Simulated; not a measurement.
# EuRbO2, HSE06: a self-consistent calculation at fixed positions

Program: an electronic-structure code (development build), plane waves with its own PAW datasets. The cell matches entry 1534331 of the Crystallography Open Database, at 0.971 times its volume per atom.

## Input

Lengths are in Å, energies in eV and positions fractional. Keys for the starting density, mixing and convergence are left out.

```yaml
crystal:
  lattice:
    - [1.76837636, 1.02097496, 6.44576153]
    - [-1.76837636, 1.02097496, 6.44576153]
    - [0.0, -2.04194992, 6.44576153]
  atoms:
    - { symbol: Eu, position: [0.5, 0.5, 0.5], spin: 7.0 }
    - { symbol: Rb, position: [0.0, 0.0, 0.0] }
    - { symbol: O, position: [0.22, 0.22, 0.22] }
    - { symbol: O, position: [0.78, 0.78, 0.78] }
kpoints:
  mp_grid: { grid: [6, 6, 6], shift: [0, 0, 0] }
magnetization:
  spin_polarized: true
scf:
  occupations: { method: fermi_dirac }
hamiltonian:
  pseudopotentials: { kind: paw }
  xc: hse06
basis:
  ecutwfc: 420
```

## Result

- Free energy: -13177.0516 eV per cell, -3294.2629 eV per atom (its zero depends on the PAW datasets)
- Energy extrapolated to zero smearing: -13177.0516 eV per cell
- Valence electrons: 38
- k-points at the start of the run: 32
- Spin: collinear
- Total spin moment of the cell: about 6.0 μB

Electrons near each atom are the smooth valence density's integral over a sphere (radii in Å: Eu 1.40, Rb 1.40, O 0.95). The spheres may overlap, only waves up to 11 Å⁻¹ are summed, and the values aren't ionic charges. The spin moments are the program's own, from other spheres that don't overlap.

| Atom | Electrons | Spin moment, μB |
|---|---|---|
| Eu 1 | 14.89 | 5.89 |
| Rb 2 | 7.50 | 0.00 |
| O 3 | 5.73 | -0.04 |
| O 4 | 5.73 | -0.04 |

Long-wave Fourier components of the smooth valence density, as its integral over the cell times exp(-iG·r), in electrons:

| h k l | d, Å | Re | Im |
|---|---|---|---|
| 1 1 1 | 6.446 | -13.5 | 0.00 |
| 2 2 2 | 3.223 | 10.5 | 0.00 |
| 1 0 0 | 3.025 | -3.64 | 0.00 |
| 0 0 1 | 3.025 | -3.64 | 0.00 |
| 0 1 0 | 3.025 | -3.64 | 0.00 |
| 1 0 1 | 2.920 | 4.91 | 0.00 |
| 0 1 1 | 2.920 | 4.91 | 0.00 |
| 1 1 0 | 2.920 | 4.91 | 0.00 |
| 1 1 2 | 2.587 | 17.7 | 0.00 |
| 2 1 1 | 2.587 | 17.7 | 0.00 |
| 1 2 1 | 2.587 | 17.7 | 0.00 |
| 2 1 2 | 2.401 | 1.43 | 0.00 |
| 1 2 2 | 2.401 | 1.43 | 0.00 |
| 2 2 1 | 2.401 | 1.43 | 0.00 |

This state isn't known to be the ground state.
